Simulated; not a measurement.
# Er2B6Mo2, PBE: a self-consistent calculation at fixed positions

Program: an electronic-structure code (development build), plane waves with its own PAW datasets. The cell is disordered. It was generated, and needn't be a real material.

## Input

Lengths are in Å, energies in eV and positions fractional. Keys for the starting density, mixing and convergence are left out.

```yaml
crystal:
  lattice:
    - [5.535032, -0.693734, -3.103459]
    - [0.705747, 4.766253, -0.309114]
    - [0.771459, -0.222537, 4.335749]
  atoms:
    - { symbol: Er, position: [0.518822, 0.030943, 0.685719] }
    - { symbol: Er, position: [0.84534, 0.555905, 0.980707] }
    - { symbol: B, position: [0.502626, 0.801011, 0.155053] }
    - { symbol: B, position: [0.12059, 0.956931, 0.562124] }
    - { symbol: Mo, position: [0.242432, 0.502976, 0.797382] }
    - { symbol: Mo, position: [0.161772, 0.989268, 0.084668] }
    - { symbol: B, position: [0.532096, 0.551264, 0.457544] }
    - { symbol: B, position: [0.885879, 0.127358, 0.656991] }
    - { symbol: B, position: [0.464119, 0.244023, 0.179726] }
    - { symbol: B, position: [0.791426, 0.133347, 0.219783] }
kpoints:
  mp_grid: { grid: [3, 4, 4], shift: [0.5, 0.0, 0.0] }
magnetization:
  spin_polarized: false
scf:
  occupations: { method: fermi_dirac }
  lower_state_search: "off"
hamiltonian:
  pseudopotentials: { kind: paw }
  xc: pbe
basis:
  ecutwfc: 420
```

## Result

- Free energy: -35015.4076 eV per cell, -3501.5408 eV per atom (its zero depends on the PAW datasets)
- Energy extrapolated to zero smearing: -35014.9222 eV per cell
- Valence electrons: 90
- k-points at the start of the run: 26
- Spin: not polarised

Electrons near each atom are the smooth valence density's integral over a sphere (radii in Å: Er 1.40, B 1.15, Mo 1.40). The spheres may overlap, only waves up to 11 Å⁻¹ are summed, and the values aren't ionic charges.

| Atom | Electrons |
|---|---|
| Er 1 | 20.55 |
| Er 2 | 20.22 |
| B 3 | 2.91 |
| B 4 | 2.92 |
| Mo 5 | 12.61 |
| Mo 6 | 13.01 |
| B 7 | 2.78 |
| B 8 | 2.93 |
| B 9 | 3.02 |
| B 10 | 2.69 |

Long-wave Fourier components of the smooth valence density, as its integral over the cell times exp(-iG·r), in electrons:

| h k l | d, Å | Re | Im |
|---|---|---|---|
| 1 0 0 | 6.044 | -4.64 | -1.36 |
| 0 1 0 | 4.808 | 4.70 | 1.63 |
| 0 0 1 | 4.165 | 19.6 | 19.1 |
| 1 0 -1 | 4.091 | 16.3 | 14.9 |
| 1 1 0 | 3.808 | -18.4 | -3.94 |
| 1 -1 0 | 3.720 | -15.1 | -14.3 |
| 0 1 -1 | 3.272 | -17.4 | 6.30 |
| 1 1 -1 | 3.264 | 7.52 | 4.04 |
| 0 1 1 | 3.037 | -13.3 | 6.85 |
| 2 0 0 | 3.022 | 0.70 | 3.23 |
| 1 0 1 | 3.011 | 17.7 | -6.87 |
| 1 -1 -1 | 2.986 | 10.5 | -1.26 |
| 2 0 -1 | 2.929 | -15.2 | 4.22 |
| 1 -1 1 | 2.602 | -3.80 | -28.6 |

This state isn't known to be the ground state.
